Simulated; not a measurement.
# SiCs2F6, a composed functional: a self-consistent calculation at fixed positions

Program: an electronic-structure code (development build), plane waves with its own PAW datasets. The cell is strained, with displaced atoms. It was generated, and needn't be a real material.

## Input

Lengths are in Å, energies in eV and positions fractional. Keys for the starting density, mixing and convergence are left out.

```yaml
crystal:
  lattice:
    - [0.125925, 4.573401, 4.341558]
    - [4.298221, 0.206164, 4.261319]
    - [4.393267, 4.588209, 0.111118]
  atoms:
    - { symbol: Si, position: [0.006291, 0.988416, 0.005116] }
    - { symbol: Cs, position: [0.246445, 0.246604, 0.23264] }
    - { symbol: Cs, position: [0.792646, 0.69384, 0.757821] }
    - { symbol: F, position: [0.76109, 0.196304, 0.237727] }
    - { symbol: F, position: [0.173736, 0.767912, 0.258895] }
    - { symbol: F, position: [0.187649, 0.863022, 0.787106] }
    - { symbol: F, position: [0.796586, 0.176578, 0.822394] }
    - { symbol: F, position: [0.224, 0.200587, 0.7761] }
    - { symbol: F, position: [0.767583, 0.80294, 0.205624] }
kpoints:
  mp_grid: { grid: [4, 4, 4], shift: [0.0, 0.5, 0.5] }
magnetization:
  spin_polarized: false
scf:
  occupations: { method: gaussian, width: 0.0406 }
  lower_state_search: "off"
hamiltonian:
  pseudopotentials: { kind: paw }
  xc:
    exchange: { pbe: { weight: 1.0, kappa: 1.098, mu: 0.1444 } }
    correlation: pbesol
basis:
  ecutwfc: 420
```

## Result

- Free energy: -16673.7474 eV per cell, -1852.6386 eV per atom (its zero depends on the PAW datasets)
- Energy extrapolated to zero smearing: -16673.7474 eV per cell
- Valence electrons: 64
- k-points at the start of the run: 32
- Spin: not polarised

Electrons near each atom are the smooth valence density's integral over a sphere (radii in Å: Si 1.40, Cs 1.40, F 0.96). The spheres may overlap, only waves up to 11 Å⁻¹ are summed, and the values aren't ionic charges.

| Atom | Electrons |
|---|---|
| Si 1 | 6.77 |
| Cs 2 | 6.72 |
| Cs 3 | 6.73 |
| F 4 | 6.70 |
| F 5 | 6.70 |
| F 6 | 6.90 |
| F 7 | 6.77 |
| F 8 | 6.73 |
| F 9 | 6.73 |

Long-wave Fourier components of the smooth valence density, as its integral over the cell times exp(-iG·r), in electrons:

| h k l | d, Å | Re | Im |
|---|---|---|---|
| 1 1 1 | 5.168 | 14.0 | -0.42 |
| 0 0 1 | 4.997 | 10.4 | -0.73 |
| 1 0 0 | 4.977 | 13.3 | 0.82 |
| 0 1 0 | 4.859 | 14.2 | -0.88 |
| 1 0 1 | 4.470 | 6.37 | 4.65 |
| 0 1 1 | 4.279 | 7.47 | 0.02 |
| 1 1 0 | 4.243 | 4.44 | 2.25 |
| 1 1 2 | 3.171 | -0.03 | 6.37 |
| 2 1 1 | 3.147 | -0.74 | -1.49 |
| 1 2 1 | 3.021 | 2.23 | 5.00 |
| 1 -1 0 | 3.016 | 1.07 | -3.47 |
| 0 1 -1 | 3.012 | -1.41 | -3.55 |
| 1 0 -1 | 3.004 | -3.25 | 0.64 |
| 2 1 2 | 2.746 | -0.63 | 1.39 |

This state isn't known to be the ground state.
